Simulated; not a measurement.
# Rh6MgP4, r2SCAN: a self-consistent calculation at fixed positions

Program: an electronic-structure code (development build), plane waves with its own PAW datasets. The cell is a known structure type with other elements put in, then strained and with its atoms displaced. It was generated, and needn't be a real material.

## Input

Lengths are in Å, energies in eV and positions fractional. Keys for the starting density, mixing and convergence are left out.

```yaml
crystal:
  lattice:
    - [3.33305, 5.832823, -0.042086]
    - [-3.324239, 5.827736, -0.105544]
    - [0.032454, -0.043591, 3.493133]
  atoms:
    - { symbol: Rh, position: [0.50794, 0.932421, 0.028493] }
    - { symbol: Rh, position: [0.915927, 0.535313, 0.979049] }
    - { symbol: Rh, position: [0.541114, 0.546186, 0.035106] }
    - { symbol: Rh, position: [0.198871, 0.575009, 0.439113] }
    - { symbol: Rh, position: [0.620391, 0.176823, 0.517848] }
    - { symbol: Rh, position: [0.224186, 0.215134, 0.528467] }
    - { symbol: Mg, position: [0.009634, 0.019349, 0.959424] }
    - { symbol: P, position: [0.811393, 0.368441, 0.475293] }
    - { symbol: P, position: [0.389952, 0.827059, 0.518968] }
    - { symbol: P, position: [0.828248, 0.809032, 0.432917] }
    - { symbol: P, position: [0.29354, 0.357603, 0.011233] }
kpoints:
  mp_grid: { grid: [3, 3, 5], shift: [0.5, 0.5, 0.0] }
magnetization:
  spin_polarized: false
scf:
  occupations: { method: gaussian, width: 0.2448 }
  lower_state_search: "off"
hamiltonian:
  pseudopotentials: { kind: paw }
  xc: r2scan
basis:
  ecutwfc: 500
```

## Result

- Free energy: -43457.2700 eV per cell, -3950.6609 eV per atom (its zero depends on the PAW datasets)
- Energy extrapolated to zero smearing: -43457.2126 eV per cell
- Valence electrons: 132
- k-points at the start of the run: 23
- Spin: not polarised

Electrons near each atom are the smooth valence density's integral over a sphere (radii in Å: Rh 1.40, Mg 1.40, P 1.39). The spheres may overlap, only waves up to 11 Å⁻¹ are summed, and the values aren't ionic charges.

| Atom | Electrons |
|---|---|
| Rh 1 | 17.24 |
| Rh 2 | 17.21 |
| Rh 3 | 17.00 |
| Rh 4 | 17.46 |
| Rh 5 | 16.96 |
| Rh 6 | 17.52 |
| Mg 7 | 9.02 |
| P 8 | 5.54 |
| P 9 | 5.76 |
| P 10 | 5.71 |
| P 11 | 7.10 |

Long-wave Fourier components of the smooth valence density, as the integral over the cell of the density times exp(-iG·r), in electrons:

| h k l | d, Å | Re | Im |
|---|---|---|---|
| 1 1 0 | 5.829 | -16.2 | 2.94 |
| 1 0 0 | 5.785 | -12.1 | -6.24 |
| 0 1 0 | 5.776 | -11.6 | -7.38 |
| 0 0 1 | 3.492 | 3.38 | -3.55 |
| 2 1 0 | 3.359 | -2.05 | 9.89 |
| 1 2 0 | 3.353 | 1.11 | 0.31 |
| 1 -1 0 | 3.328 | -7.41 | 2.43 |
| 1 1 -1 | 3.029 | -3.39 | -25.2 |
| 0 1 -1 | 3.027 | -10.1 | 15.5 |
| 1 0 1 | 2.995 | -4.19 | 21.9 |
| 1 0 -1 | 2.984 | -0.62 | 12.3 |
| 1 1 1 | 2.963 | 2.75 | -27.6 |
| 0 1 1 | 2.951 | 2.81 | 26.4 |
| 2 2 0 | 2.914 | 13.0 | 12.4 |

This state isn't known to be the ground state.
